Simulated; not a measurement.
# Co2C2O6, PBE: a self-consistent calculation at fixed positions

Program: an electronic-structure code (development build), plane waves with its own PAW datasets. The cell matches entry 9000101 of the Crystallography Open Database, at 0.971 times its volume per atom.

## Input

Lengths are in Å, energies in eV and positions fractional. Keys for the starting density, mixing and convergence are left out.

```yaml
crystal:
  lattice:
    - [4.61281, 0.0, 0.0]
    - [-2.306405, 3.994818, 0.0]
    - [-2.306405, 1.331606, 4.937522]
  atoms:
    - { symbol: Co, position: [0.0, 0.0, 0.0] }
    - { symbol: Co, position: [0.5, 0.5, 0.5] }
    - { symbol: C, position: [0.25, 0.75, 0.75] }
    - { symbol: C, position: [0.75, 0.25, 0.25] }
    - { symbol: O, position: [0.5261, 0.75, 0.75] }
    - { symbol: O, position: [0.25, 0.0261, 0.75] }
    - { symbol: O, position: [0.9739, 0.4739, 0.75] }
    - { symbol: O, position: [0.4739, 0.25, 0.25] }
    - { symbol: O, position: [0.75, 0.9739, 0.25] }
    - { symbol: O, position: [0.0261, 0.5261, 0.25] }
kpoints:
  mp_grid: { grid: [5, 5, 4], shift: [0.0, 0.0, 0.0] }
magnetization:
  spin_polarized: false
scf:
  occupations: { method: fermi_dirac }
  lower_state_search: "off"
hamiltonian:
  pseudopotentials: { kind: paw }
  xc: pbe
basis:
  ecutwfc: 420
```

## Result

- Free energy: -14153.3676 eV per cell, -1415.3368 eV per atom (its zero depends on the PAW datasets)
- Energy extrapolated to zero smearing: -14153.2223 eV per cell
- Valence electrons: 78
- k-points at the start of the run: 33
- Spin: not polarised

Electrons near each atom are the smooth valence density's integral over a sphere (radii in Å: Co 1.39, C 1.06, O 0.95). The spheres may overlap, only waves up to 11 Å⁻¹ are summed, and the values aren't ionic charges.

| Atom | Electrons |
|---|---|
| Co 1 | 16.55 |
| Co 2 | 16.55 |
| C 3 | 6.11 |
| C 4 | 6.11 |
| O 5 | 5.98 |
| O 6 | 5.98 |
| O 7 | 5.98 |
| O 8 | 5.98 |
| O 9 | 5.98 |
| O 10 | 5.98 |

Long-wave Fourier components of the smooth valence density, as its integral over the cell times exp(-iG·r), in electrons:

| h k l | d, Å | Re | Im |
|---|---|---|---|
| 0 1 1 | 3.516 | 15.6 | 0.00 |
| 1 0 -1 | 3.516 | 15.6 | 0.00 |
| 1 -1 0 | 3.516 | 15.6 | 0.00 |
| 0 1 -1 | 2.716 | 32.9 | 0.00 |
| 1 0 1 | 2.716 | 32.9 | 0.00 |
| 1 -1 -2 | 2.716 | 32.9 | 0.00 |
| 0 0 2 | 2.469 | -3.66 | 0.00 |
| 1 1 0 | 2.306 | 15.1 | 0.00 |
| 1 -2 -1 | 2.306 | 15.1 | 0.00 |
| 2 -1 -1 | 2.306 | 15.1 | 0.00 |
| 1 1 1 | 2.090 | 14.7 | 0.00 |
| 1 1 -1 | 2.090 | -14.7 | 0.00 |
| 1 -2 0 | 2.090 | 14.7 | 0.00 |
| 1 -2 -2 | 2.090 | -14.7 | 0.00 |

This state isn't known to be the ground state.
